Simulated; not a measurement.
# Ge4Al4NdSm, PBE: a self-consistent calculation at fixed positions

Program: an electronic-structure code (development build), plane waves with its own PAW datasets. The cell is a crystal's, with a point defect. It was generated, and needn't be a real material.

## Input

Lengths are in Å, energies in eV and positions fractional. Keys for the starting density, mixing and convergence are left out.

```yaml
crystal:
  lattice:
    - [6.443578, 3.65516, -0.058239]
    - [-2.183102, 3.716203, 0.002584]
    - [2.081568, 3.662356, 6.749699]
  atoms:
    - { symbol: Ge, position: [0.061047, 0.338575, 0.283427] }
    - { symbol: Ge, position: [0.558153, 0.840746, 0.27726] }
    - { symbol: Ge, position: [0.485192, 0.073704, 0.722188] }
    - { symbol: Ge, position: [0.967016, 0.623512, 0.739656] }
    - { symbol: Al, position: [0.332093, 0.702806, 0.661495] }
    - { symbol: Al, position: [0.816791, 0.157, 0.675689] }
    - { symbol: Al, position: [0.13979, 0.815449, 0.355391] }
    - { symbol: Al, position: [0.649611, 0.376396, 0.356596] }
    - { symbol: Nd, position: [0.976551, 0.018712, 0.996431] }
    - { symbol: Sm, position: [0.545627, 0.585391, 0.969116] }
kpoints:
  mp_grid: { grid: [3, 5, 3], shift: [0.5, 0.5, 0.5] }
magnetization:
  spin_polarized: false
scf:
  occupations: { method: fermi_dirac }
  lower_state_search: "off"
hamiltonian:
  pseudopotentials: { kind: paw }
  xc: pbe
basis:
  ecutwfc: 420
```

## Result

- Free energy: -34900.7668 eV per cell, -3490.0767 eV per atom (its zero depends on the PAW datasets)
- Energy extrapolated to zero smearing: -34900.0580 eV per cell
- Valence electrons: 98
- k-points at the start of the run: 23
- Spin: not polarised

Electrons near each atom are the smooth valence density's integral over a sphere (radii in Å: Ge 1.40, Al 1.40, Nd 1.40, Sm 1.40). The spheres may overlap, only waves up to 11 Å⁻¹ are summed, and the values aren't ionic charges.

| Atom | Electrons |
|---|---|
| Ge 1 | 13.13 |
| Ge 2 | 13.27 |
| Ge 3 | 13.37 |
| Ge 4 | 13.28 |
| Al 5 | 2.22 |
| Al 6 | 2.28 |
| Al 7 | 2.14 |
| Al 8 | 2.27 |
| Nd 9 | 11.56 |
| Sm 10 | 13.82 |

Long-wave Fourier components of the smooth valence density, as its integral over the cell times exp(-iG·r), in electrons:

| h k l | d, Å | Re | Im |
|---|---|---|---|
| 0 0 1 | 6.777 | 12.6 | 3.56 |
| 1 0 0 | 6.543 | -2.05 | 7.05 |
| 1 0 1 | 6.457 | -2.86 | 3.45 |
| 0 1 1 | 4.108 | -5.25 | 5.74 |
| 0 1 0 | 4.106 | 1.53 | 7.89 |
| 1 0 -1 | 3.884 | 1.41 | 6.37 |
| 1 0 2 | 3.830 | -2.09 | 2.36 |
| 1 -1 0 | 3.750 | -3.07 | 11.2 |
| 2 0 1 | 3.703 | -10.9 | 5.51 |
| 1 1 1 | 3.701 | -2.10 | -6.09 |
| 0 0 2 | 3.388 | -24.0 | 7.11 |
| 1 -1 -1 | 3.293 | -11.9 | 11.2 |
| 2 0 0 | 3.272 | 47.9 | -11.2 |
| 1 -1 1 | 3.269 | 50.0 | -6.81 |

This state isn't known to be the ground state.
